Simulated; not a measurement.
# Br6La2, a composed functional: a self-consistent calculation at fixed positions

Program: an electronic-structure code (development build), plane waves with its own PAW datasets. The cell is strained, with displaced atoms. It was generated, and needn't be a real material.

## Input

Lengths are in Å, energies in eV and positions fractional. Keys for the starting density, mixing and convergence are left out.

```yaml
crystal:
  lattice:
    - [8.075706, 0.02128, 0.040687]
    - [-4.019424, 6.672434, 0.036389]
    - [0.023048, 0.03711, 4.47963]
  atoms:
    - { symbol: Br, position: [0.396802, 0.291186, 0.23127] }
    - { symbol: Br, position: [0.090102, 0.367836, 0.712532] }
    - { symbol: Br, position: [0.699883, 0.078543, 0.258928] }
    - { symbol: Br, position: [0.595498, 0.709363, 0.717229] }
    - { symbol: Br, position: [0.903444, 0.62616, 0.278711] }
    - { symbol: Br, position: [0.311735, 0.9048, 0.742734] }
    - { symbol: La, position: [0.31957, 0.677987, 0.239246] }
    - { symbol: La, position: [0.684827, 0.372084, 0.765142] }
kpoints:
  mp_grid: { grid: [3, 3, 4], shift: [0.5, 0.0, 0.5] }
magnetization:
  spin_polarized: false
scf:
  occupations: { method: fermi_dirac, width: 0.0192 }
  lower_state_search: "off"
hamiltonian:
  pseudopotentials: { kind: paw }
  xc: { exchange: pbe, correlation: pbe }
basis:
  ecutwfc: 420
```

## Result

- Free energy: -29214.6769 eV per cell, -3651.8346 eV per atom (its zero depends on the PAW datasets)
- Energy extrapolated to zero smearing: -29214.6769 eV per cell
- Valence electrons: 64
- k-points at the start of the run: 18
- Spin: not polarised

Electrons near each atom are the smooth valence density's integral over a sphere (radii in Å: Br 1.40, La 1.40). The spheres may overlap, only waves up to 11 Å⁻¹ are summed, and the values aren't ionic charges.

| Atom | Electrons |
|---|---|
| Br 1 | 6.12 |
| Br 2 | 6.10 |
| Br 3 | 6.11 |
| Br 4 | 6.14 |
| Br 5 | 6.17 |
| Br 6 | 6.19 |
| La 7 | 8.14 |
| La 8 | 8.11 |

Long-wave Fourier components of the smooth valence density, as its integral over the cell times exp(-iG·r), in electrons:

| h k l | d, Å | Re | Im |
|---|---|---|---|
| 1 0 0 | 6.928 | -11.0 | 0.22 |
| 1 -1 0 | 6.896 | -10.8 | -0.11 |
| 0 1 0 | 6.682 | -10.6 | 1.86 |
| 0 0 1 | 4.479 | -1.79 | -0.14 |
| 2 -1 0 | 4.038 | 3.82 | 1.54 |
| 1 1 0 | 3.909 | 1.64 | -2.27 |
| 1 -2 0 | 3.892 | 1.25 | 4.73 |
| 1 0 1 | 3.791 | -3.93 | -0.66 |
| 1 -1 1 | 3.756 | 1.30 | -0.56 |
| 1 -1 -1 | 3.756 | -1.40 | -2.05 |
| 0 1 1 | 3.750 | 2.96 | -2.60 |
| 1 0 -1 | 3.732 | 1.20 | -0.44 |
| 0 1 -1 | 3.692 | -2.10 | 0.33 |
| 2 0 0 | 3.464 | -6.86 | 0.77 |

This state isn't known to be the ground state.
